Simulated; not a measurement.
# La2P4, PBE with spin-orbit coupling: a self-consistent calculation at fixed positions

Program: an electronic-structure code (development build), plane waves with its own PAW datasets. The cell is a known structure type with other elements put in, at an estimated volume. It was generated, and needn't be a real material.

## Input

Lengths are in Å, energies in eV and positions fractional. Keys for the starting density, mixing and convergence are left out.

```yaml
crystal:
  lattice:
    - [0.0, 4.06439, 4.06439]
    - [4.06439, 0.0, 4.06439]
    - [4.06439, 4.06439, 0.0]
  atoms:
    - { symbol: La, position: [0.0, 0.0, 0.0] }
    - { symbol: La, position: [0.25, 0.25, 0.25] }
    - { symbol: P, position: [0.625, 0.625, 0.625] }
    - { symbol: P, position: [0.125, 0.625, 0.625] }
    - { symbol: P, position: [0.625, 0.625, 0.125] }
    - { symbol: P, position: [0.625, 0.125, 0.625] }
kpoints:
  mp_grid: { grid: [4, 4, 4], shift: [0.0, 0.0, 0.0] }
magnetization:
  noncollinear: true
  spin_orbit: true
scf:
  occupations: { method: fermi_dirac }
hamiltonian:
  pseudopotentials: { kind: paw_fr }
  xc: pbe
basis:
  ecutwfc: 420
```

## Result

- Free energy: -15535.8818 eV per cell, -2589.3136 eV per atom (its zero depends on the PAW datasets)
- Energy extrapolated to zero smearing: -15535.7731 eV per cell
- Valence electrons: 42
- k-points at the start of the run: 8
- Spin: spinor wavefunctions, with every site's spin moment under 0.01 μB

Electrons near each atom are the smooth valence density's integral over a sphere (radii in Å: La 1.40, P 1.39). The spheres may overlap, only waves up to 11 Å⁻¹ are summed, and the values aren't ionic charges.

| Atom | Electrons |
|---|---|
| La 1 | 8.23 |
| La 2 | 8.23 |
| P 3 | 4.21 |
| P 4 | 4.21 |
| P 5 | 4.21 |
| P 6 | 4.21 |

Long-wave Fourier components of the smooth valence density, as its integral over the cell times exp(-iG·r), in electrons:

| h k l | d, Å | Re | Im |
|---|---|---|---|
| 0 0 1 | 4.693 | 2.24 | -2.24 |
| 0 1 0 | 4.693 | 2.24 | -2.24 |
| 1 0 0 | 4.693 | 2.24 | -2.24 |
| 1 1 1 | 4.693 | 2.24 | 2.24 |
| 0 1 -1 | 2.874 | 7.20 | 0.00 |
| 1 0 -1 | 2.874 | 7.20 | 0.00 |
| 1 1 2 | 2.874 | 7.20 | 0.00 |
| 1 2 1 | 2.874 | 7.20 | 0.00 |
| 1 -1 0 | 2.874 | 7.20 | 0.00 |
| 2 1 1 | 2.874 | 7.20 | 0.00 |
| 0 1 2 | 2.451 | 4.07 | 4.07 |
| 0 2 1 | 2.451 | 4.07 | 4.07 |
| 1 0 2 | 2.451 | 4.07 | 4.07 |
| 1 1 -1 | 2.451 | 4.07 | -4.07 |

This state isn't known to be the ground state.
